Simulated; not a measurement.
# Mn2HoSi2, r2SCAN: a self-consistent calculation at fixed positions

Program: an electronic-structure code (development build), plane waves with its own PAW datasets. The cell is a known structure type with other elements put in, at an estimated volume. It was generated, and needn't be a real material.

## Input

Lengths are in Å, energies in eV and positions fractional. Keys for the starting density, mixing and convergence are left out.

```yaml
crystal:
  lattice:
    - [0.0, 4.13751943, 0.0]
    - [4.13751943, 0.0, 0.0]
    - [2.06875922, 2.06875922, -4.79737772]
  atoms:
    - { symbol: Mn, position: [0.75, 0.25, 0.5] }
    - { symbol: Mn, position: [0.25, 0.75, 0.5] }
    - { symbol: Ho, position: [0.0, 0.0, 0.0] }
    - { symbol: Si, position: [0.371, 0.371, 0.258] }
    - { symbol: Si, position: [0.629, 0.629, 0.742] }
kpoints:
  mp_grid: { grid: [5, 5, 4], shift: [0.5, 0.5, 0.0] }
magnetization:
  spin_polarized: false
scf:
  occupations: { method: fermi_dirac }
  lower_state_search: standard
hamiltonian:
  pseudopotentials: { kind: paw }
  xc: r2scan
basis:
  ecutwfc: 500
```

## Result

- Free energy: -20415.1681 eV per cell, -4083.0336 eV per atom (its zero depends on the PAW datasets)
- Energy extrapolated to zero smearing: -20414.9012 eV per cell
- Valence electrons: 59
- k-points at the start of the run: 33
- Spin: not polarised

Electrons near each atom are the smooth valence density's integral over a sphere (radii in Å: Mn 1.40, Ho 1.40, Si 1.40). The spheres may overlap, only waves up to 11 Å⁻¹ are summed, and the values aren't ionic charges.

| Atom | Electrons |
|---|---|
| Mn 1 | 14.79 |
| Mn 2 | 14.79 |
| Ho 3 | 18.86 |
| Si 4 | 3.75 |
| Si 5 | 3.75 |

Long-wave Fourier components of the smooth valence density, as its integral over the cell times exp(-iG·r), in electrons:

| h k l | d, Å | Re | Im |
|---|---|---|---|
| 0 0 1 | 4.797 | -8.90 | 0.00 |
| 0 1 0 | 3.799 | 13.0 | 0.00 |
| 0 1 1 | 3.799 | 13.0 | 0.00 |
| 1 0 0 | 3.799 | 13.0 | 0.00 |
| 1 0 1 | 3.799 | 13.0 | 0.00 |
| 1 1 1 | 2.926 | -5.20 | 0.00 |
| 1 -1 0 | 2.926 | -5.20 | 0.00 |
| 0 1 2 | 2.530 | 12.8 | 0.00 |
| 0 1 -1 | 2.530 | 12.8 | 0.00 |
| 1 0 2 | 2.530 | 12.8 | 0.00 |
| 1 0 -1 | 2.530 | 12.8 | 0.00 |
| 1 1 0 | 2.498 | 29.9 | 0.00 |
| 1 1 2 | 2.498 | 29.9 | 0.00 |
| 1 -1 1 | 2.498 | 29.9 | 0.00 |

This state isn't known to be the ground state.
